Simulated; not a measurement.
# Sr2GaTaO6, r2SCAN: a self-consistent calculation at fixed positions

Program: an electronic-structure code (development build), plane waves with its own PAW datasets. The cell matches entry 2100516 of the Crystallography Open Database, at 1.047 times its volume per atom.

## Input

Lengths are in Å, energies in eV and positions fractional. Keys for the starting density, mixing and convergence are left out.

```yaml
crystal:
  lattice:
    - [0.0, 5.660757, 0.0]
    - [5.660757, 0.0, 0.0]
    - [2.830378, 2.830378, -4.007884]
  atoms:
    - { symbol: Sr, position: [0.75, 0.25, 0.5] }
    - { symbol: Sr, position: [0.25, 0.75, 0.5] }
    - { symbol: Ga, position: [0.0, 0.0, 0.0] }
    - { symbol: Ta, position: [0.5, 0.5, 0.0] }
    - { symbol: O, position: [0.2499, 0.2499, 0.5002] }
    - { symbol: O, position: [0.7501, 0.7501, 0.4998] }
    - { symbol: O, position: [0.2327, 0.2671, 0.0] }
    - { symbol: O, position: [0.2671, 0.7673, 0.0] }
    - { symbol: O, position: [0.7673, 0.7329, 0.0] }
    - { symbol: O, position: [0.7329, 0.2327, 0.0] }
kpoints:
  mp_grid: { grid: [4, 4, 5], shift: [0.5, 0.5, 0.0] }
magnetization:
  spin_polarized: false
scf:
  occupations: { method: methfessel_paxton, width: 0.0974 }
  lower_state_search: "off"
hamiltonian:
  pseudopotentials: { kind: paw }
  xc: r2scan
basis:
  ecutwfc: 500
```

## Result

- Free energy: -24271.0819 eV per cell, -2427.1082 eV per atom (its zero depends on the PAW datasets)
- Energy extrapolated to zero smearing: -24271.0819 eV per cell
- Valence electrons: 82
- k-points at the start of the run: 40
- Spin: not polarised

Electrons near each atom are the smooth valence density's integral over a sphere (radii in Å: Sr 1.40, Ga 1.40, Ta 1.40, O 0.95). The spheres may overlap, only waves up to 11 Å⁻¹ are summed, and the values aren't ionic charges.

| Atom | Electrons |
|---|---|
| Sr 1 | 7.97 |
| Sr 2 | 7.97 |
| Ga 3 | 12.70 |
| Ta 4 | 11.72 |
| O 5 | 5.78 |
| O 6 | 5.78 |
| O 7 | 5.78 |
| O 8 | 5.78 |
| O 9 | 5.78 |
| O 10 | 5.78 |

Long-wave Fourier components of the smooth valence density, as the integral over the cell of the density times exp(-iG·r), in electrons:

| h k l | d, Å | Re | Im |
|---|---|---|---|
| 0 1 0 | 4.624 | 1.53 | 0.00 |
| 1 0 0 | 4.624 | 1.53 | 0.00 |
| 0 1 1 | 4.624 | 1.53 | 0.00 |
| 1 0 1 | 4.624 | 1.53 | 0.00 |
| 0 0 1 | 4.008 | 16.7 | 0.00 |
| 1 1 1 | 4.003 | 16.4 | 0.00 |
| 1 -1 0 | 4.003 | 16.4 | 0.00 |
| 1 1 0 | 2.832 | 14.3 | 0.00 |
| 1 -1 1 | 2.832 | 14.3 | 0.00 |
| 1 -1 -1 | 2.832 | 14.3 | 0.00 |
| 1 1 2 | 2.832 | 14.3 | 0.00 |
| 0 2 1 | 2.830 | 14.9 | 0.00 |
| 2 0 1 | 2.830 | 14.9 | 0.00 |
| 0 1 -1 | 2.416 | 3.13 | 0.00 |

This state isn't known to be the ground state.
